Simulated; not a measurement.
# Sc4Br8, r2SCAN: a self-consistent calculation at fixed positions

Program: an electronic-structure code (development build), plane waves with its own PAW datasets. The cell is a known structure type with other elements put in, at an estimated volume, with no exact symmetry. It was generated, and needn't be a real material.

## Input

Lengths are in Å, energies in eV and positions fractional. Keys for the starting density, mixing and convergence are left out.

```yaml
crystal:
  lattice:
    - [7.66429205, 0.04742429, -0.14723899]
    - [0.02564018, 4.08706407, -0.01356491]
    - [-0.19821292, -0.03377635, 10.26214719]
  atoms:
    - { symbol: Sc, position: [0.289394, 0.256069, 0.155326] }
    - { symbol: Sc, position: [0.213363, 0.740508, 0.658658] }
    - { symbol: Sc, position: [0.799805, 0.215074, 0.338586] }
    - { symbol: Sc, position: [0.729279, 0.752136, 0.835761] }
    - { symbol: Br, position: [0.91463, 0.240221, 0.630858] }
    - { symbol: Br, position: [0.595656, 0.759144, 0.140875] }
    - { symbol: Br, position: [0.403552, 0.259931, 0.857279] }
    - { symbol: Br, position: [0.097538, 0.753257, 0.364775] }
    - { symbol: Br, position: [0.873943, 0.240361, 0.032385] }
    - { symbol: Br, position: [0.608006, 0.727047, 0.540825] }
    - { symbol: Br, position: [0.384447, 0.288806, 0.457888] }
    - { symbol: Br, position: [0.105522, 0.732086, 0.964598] }
kpoints:
  mp_grid: { grid: [3, 5, 2], shift: [0.0, 0.0, 0.5] }
magnetization:
  spin_polarized: false
scf:
  occupations: { method: fermi_dirac }
  lower_state_search: "off"
hamiltonian:
  pseudopotentials: { kind: paw }
  xc: r2scan
basis:
  ecutwfc: 500
```

## Result

- Free energy: -30915.2086 eV per cell, -2576.2674 eV per atom (its zero depends on the PAW datasets)
- Energy extrapolated to zero smearing: -30914.9686 eV per cell
- Valence electrons: 100
- k-points at the start of the run: 15
- Spin: not polarised

Electrons near each atom are the smooth valence density's integral over a sphere (radii in Å: Sc 1.40, Br 1.40). The spheres may overlap, only waves up to 11 Å⁻¹ are summed, and the values aren't ionic charges.

| Atom | Electrons |
|---|---|
| Sc 1 | 9.17 |
| Sc 2 | 9.18 |
| Sc 3 | 9.18 |
| Sc 4 | 9.18 |
| Br 5 | 6.08 |
| Br 6 | 6.08 |
| Br 7 | 6.07 |
| Br 8 | 6.09 |
| Br 9 | 6.19 |
| Br 10 | 6.18 |
| Br 11 | 6.20 |
| Br 12 | 6.18 |

Long-wave Fourier components of the smooth valence density, as its integral over the cell times exp(-iG·r), in electrons:

| h k l | d, Å | Re | Im |
|---|---|---|---|
| 0 0 1 | 10.256 | -0.39 | 0.21 |
| 1 0 0 | 7.660 | 1.53 | -0.05 |
| 1 0 -1 | 6.253 | 0.14 | 0.43 |
| 1 0 1 | 6.027 | -0.17 | 1.30 |
| 0 0 2 | 5.128 | 0.93 | -0.33 |
| 1 0 -2 | 4.339 | 12.5 | -2.08 |
| 1 0 2 | 4.188 | -11.8 | 1.12 |
| 0 1 0 | 4.087 | -0.49 | 0.25 |
| 2 0 0 | 3.830 | -17.8 | 2.62 |
| 0 1 -1 | 3.805 | 16.4 | 1.19 |
| 0 1 1 | 3.788 | -15.7 | -2.28 |
| 2 0 -1 | 3.634 | -4.97 | 1.19 |
| 1 1 0 | 3.624 | 1.23 | 3.62 |
| 1 -1 0 | 3.587 | 2.05 | 3.00 |

This state isn't known to be the ground state.
